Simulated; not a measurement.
# Co2P2S2, HSE06: a self-consistent calculation at fixed positions

Program: an electronic-structure code (development build), plane waves with its own PAW datasets. The cell is a known structure type with other elements put in, then strained and with its atoms displaced. It was generated, and needn't be a real material.

## Input

Lengths are in Å, energies in eV and positions fractional. Keys for the starting density, mixing and convergence are left out.

```yaml
crystal:
  lattice:
    - [4.445855, -0.000921, -0.000248]
    - [-0.001106, 5.339025, 0.000509]
    - [-0.000183, 0.000314, 3.290537]
  atoms:
    - { symbol: Co, position: [0.297097, 0.995228, 0.004461], spin: 3.0 }
    - { symbol: Co, position: [0.722771, 0.48606, 0.525082], spin: 3.0 }
    - { symbol: P, position: [0.052234, 0.365618, 0.04351], spin: 0.0 }
    - { symbol: P, position: [0.937996, 0.871417, 0.463343], spin: 0.0 }
    - { symbol: S, position: [0.44227, 0.638527, 0.974871], spin: 0.0 }
    - { symbol: S, position: [0.544765, 0.131768, 0.506552], spin: 0.0 }
kpoints:
  mp_grid: { grid: [2, 2, 3], shift: [0, 0, 0] }
magnetization:
  spin_polarized: true
scf:
  occupations: { method: fermi_dirac }
hamiltonian:
  pseudopotentials: { kind: paw }
  xc: hse06
basis:
  ecutwfc: 420
```

## Result

The hybrid ran on the mesh above. Its free energy and density were then corrected to a 4×4×6 mesh, by adding the change that a PBE run showed between the two meshes.

- Free energy: -13567.4552 eV per cell, -2261.2425 eV per atom (its zero depends on the PAW datasets)
- Valence electrons: 56
- k-points at the start of the run: 8
- Spin: collinear, with every site's spin moment under 0.01 μB

Electrons near each atom are the smooth valence density's integral over a sphere (radii in Å: Co 1.39, P 1.39, S 1.32). The spheres may overlap, only waves up to 11 Å⁻¹ are summed, and the values aren't ionic charges.

| Atom | Electrons |
|---|---|
| Co 1 | 17.95 |
| Co 2 | 17.77 |
| P 3 | 4.71 |
| P 4 | 4.66 |
| S 5 | 5.86 |
| S 6 | 5.95 |

Long-wave Fourier components of the smooth valence density, as its integral over the cell times exp(-iG·r), in electrons:

| h k l | d, Å | Re | Im |
|---|---|---|---|
| 0 1 0 | 5.339 | 0.28 | -0.83 |
| 1 0 0 | 4.446 | -8.64 | 0.29 |
| 1 -1 0 | 3.417 | -3.66 | -23.7 |
| 1 1 0 | 3.416 | 0.13 | -23.8 |
| 0 0 1 | 3.291 | 0.12 | 1.31 |
| 0 1 1 | 2.801 | 19.2 | 0.33 |
| 0 1 -1 | 2.801 | 19.4 | 5.10 |
| 0 2 0 | 2.670 | 22.8 | 1.28 |
| 1 0 -1 | 2.645 | 0.68 | -23.8 |
| 1 0 1 | 2.645 | -3.46 | -26.0 |
| 1 -1 -1 | 2.370 | -4.97 | 3.47 |
| 1 -1 1 | 2.370 | -2.27 | 3.82 |
| 1 1 1 | 2.370 | -3.17 | -2.50 |
| 1 1 -1 | 2.370 | -6.10 | -4.19 |

This state isn't known to be the ground state. A hybrid can settle in a wrong state on a partly filled d or f shell, so these values are doubtful.
